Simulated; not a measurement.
# Ga4Al, a composed functional: a self-consistent calculation at fixed positions

Program: an electronic-structure code (development build), plane waves with its own PAW datasets. The cell is a known structure type with other elements put in, then strained and with its atoms displaced. It was generated, and needn't be a real material.

## Input

Lengths are in Å, energies in eV and positions fractional. Keys for the starting density, mixing and convergence are left out.

```yaml
crystal:
  lattice:
    - [-0.002831, 4.235824, 0.009354]
    - [4.230794, -0.002831, -0.000141]
    - [2.114149, 2.105409, -4.979928]
  atoms:
    - { symbol: Ga, position: [0.760024, 0.318888, 0.494851] }
    - { symbol: Ga, position: [0.196197, 0.72622, 0.515865] }
    - { symbol: Ga, position: [0.394774, 0.380039, 0.201807] }
    - { symbol: Ga, position: [0.584655, 0.664943, 0.754909] }
    - { symbol: Al, position: [0.961003, 0.015742, 0.023511] }
kpoints:
  mp_grid: { grid: [5, 5, 4], shift: [0.0, 0.5, 0.5] }
magnetization:
  spin_polarized: false
scf:
  occupations: { method: fermi_dirac }
  lower_state_search: "off"
hamiltonian:
  pseudopotentials: { kind: paw }
  xc: { exchange: { rpw86: 0.6, pbe: 0.4 }, correlation: vwn5 }
basis:
  ecutwfc: 420
```

## Result

- Free energy: -15899.3745 eV per cell, -3179.8749 eV per atom (its zero depends on the PAW datasets)
- Energy extrapolated to zero smearing: -15899.3452 eV per cell
- Valence electrons: 55
- k-points at the start of the run: 50
- Spin: not polarised

Electrons near each atom are the smooth valence density's integral over a sphere (radii in Å: Ga 1.40, Al 1.40). The spheres may overlap, only waves up to 11 Å⁻¹ are summed, and the values aren't ionic charges.

| Atom | Electrons |
|---|---|
| Ga 1 | 12.28 |
| Ga 2 | 12.27 |
| Ga 3 | 12.34 |
| Ga 4 | 12.50 |
| Al 5 | 1.79 |

Long-wave Fourier components of the smooth valence density, as its integral over the cell times exp(-iG·r), in electrons:

| h k l | d, Å | Re | Im |
|---|---|---|---|
| 0 0 1 | 4.984 | -17.0 | 1.01 |
| 1 0 0 | 3.905 | -12.0 | -0.27 |
| 0 1 1 | 3.895 | -12.5 | -0.98 |
| 0 1 0 | 3.894 | -17.6 | 2.55 |
| 1 0 1 | 3.892 | -15.7 | -3.03 |
| 1 -1 0 | 2.995 | 0.06 | -1.28 |
| 1 1 1 | 2.991 | 2.03 | 1.71 |
| 1 0 -1 | 2.620 | 2.84 | -1.15 |
| 0 1 2 | 2.613 | 3.19 | 1.19 |
| 0 1 -1 | 2.613 | 16.8 | -3.68 |
| 1 0 2 | 2.609 | 10.8 | 3.38 |
| 1 -1 -1 | 2.571 | 23.5 | 5.73 |
| 1 1 0 | 2.568 | 16.2 | -0.14 |
| 1 -1 1 | 2.564 | 14.0 | 3.31 |

This state isn't known to be the ground state.
